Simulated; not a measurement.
# Sn2S2Ni3, r2SCAN: a self-consistent calculation at fixed positions

Program: an electronic-structure code (development build), plane waves with its own PAW datasets. The cell is strained, with displaced atoms. It was generated, and needn't be a real material.

## Input

Lengths are in Å, energies in eV and positions fractional. Keys for the starting density, mixing and convergence are left out.

```yaml
crystal:
  lattice:
    - [5.373607, 0.132912, -0.012014]
    - [2.747272, 4.730156, 0.001988]
    - [2.659588, 1.606007, 4.433885]
  atoms:
    - { symbol: Sn, position: [0.543412, 0.475865, 0.504811] }
    - { symbol: S, position: [0.214208, 0.214161, 0.206512] }
    - { symbol: S, position: [0.746163, 0.793842, 0.782955] }
    - { symbol: Sn, position: [0.992678, 0.978447, 0.012446] }
    - { symbol: Ni, position: [0.992791, 0.470519, 0.52053], spin: 2.0 }
    - { symbol: Ni, position: [0.503338, 0.031586, 0.473156], spin: 2.0 }
    - { symbol: Ni, position: [0.503283, 0.457663, 0.01232], spin: 2.0 }
kpoints:
  mp_grid: { grid: [4, 4, 4], shift: [0.5, 0.0, 0.5] }
magnetization:
  spin_polarized: true
scf:
  occupations: { method: methfessel_paxton, width: 0.0373 }
hamiltonian:
  pseudopotentials: { kind: paw }
  xc: r2scan
basis:
  ecutwfc: 500
```

## Result

- Free energy: -31426.8447 eV per cell, -4489.5492 eV per atom (its zero depends on the PAW datasets)
- Energy extrapolated to zero smearing: -31426.8450 eV per cell
- Valence electrons: 94
- k-points at the start of the run: 32
- Spin: collinear
- Total spin moment of the cell: about 0.3 μB

Electrons near each atom are the smooth valence density's integral over a sphere (radii in Å: Sn 1.40, S 1.32, Ni 1.38). The spheres may overlap, only waves up to 11 Å⁻¹ are summed, and the values aren't ionic charges. The spin moments are the program's own, from other spheres that don't overlap.

| Atom | Electrons | Spin moment, μB |
|---|---|---|
| Sn 1 | 12.25 | 0.01 |
| S 2 | 5.65 | 0.01 |
| S 3 | 5.57 | 0.02 |
| Sn 4 | 12.28 | 0.01 |
| Ni 5 | 18.06 | 0.11 |
| Ni 6 | 18.28 | 0.04 |
| Ni 7 | 18.16 | 0.08 |

Long-wave Fourier components of the smooth valence density, as the integral over the cell of the density times exp(-iG·r), in electrons:

| h k l | d, Å | Re | Im |
|---|---|---|---|
| 1 1 1 | 4.441 | 42.3 | 5.48 |
| 0 0 1 | 4.437 | -13.5 | -2.25 |
| 0 1 0 | 4.401 | -13.1 | -10.3 |
| 1 0 0 | 4.345 | -14.4 | 4.76 |
| 1 1 0 | 3.878 | -2.27 | 3.43 |
| 0 1 1 | 3.815 | -1.82 | 0.13 |
| 1 0 1 | 3.755 | -2.80 | 0.73 |
| 1 2 1 | 2.735 | 5.96 | -10.4 |
| 0 1 -1 | 2.710 | 6.77 | 6.96 |
| 1 1 2 | 2.707 | 4.57 | -0.68 |
| 1 0 -1 | 2.705 | 5.70 | -5.96 |
| 2 1 1 | 2.686 | 4.17 | -0.08 |
| 1 -1 0 | 2.647 | 4.72 | -7.14 |
| 1 2 0 | 2.336 | -12.3 | 5.42 |

This state isn't known to be the ground state.
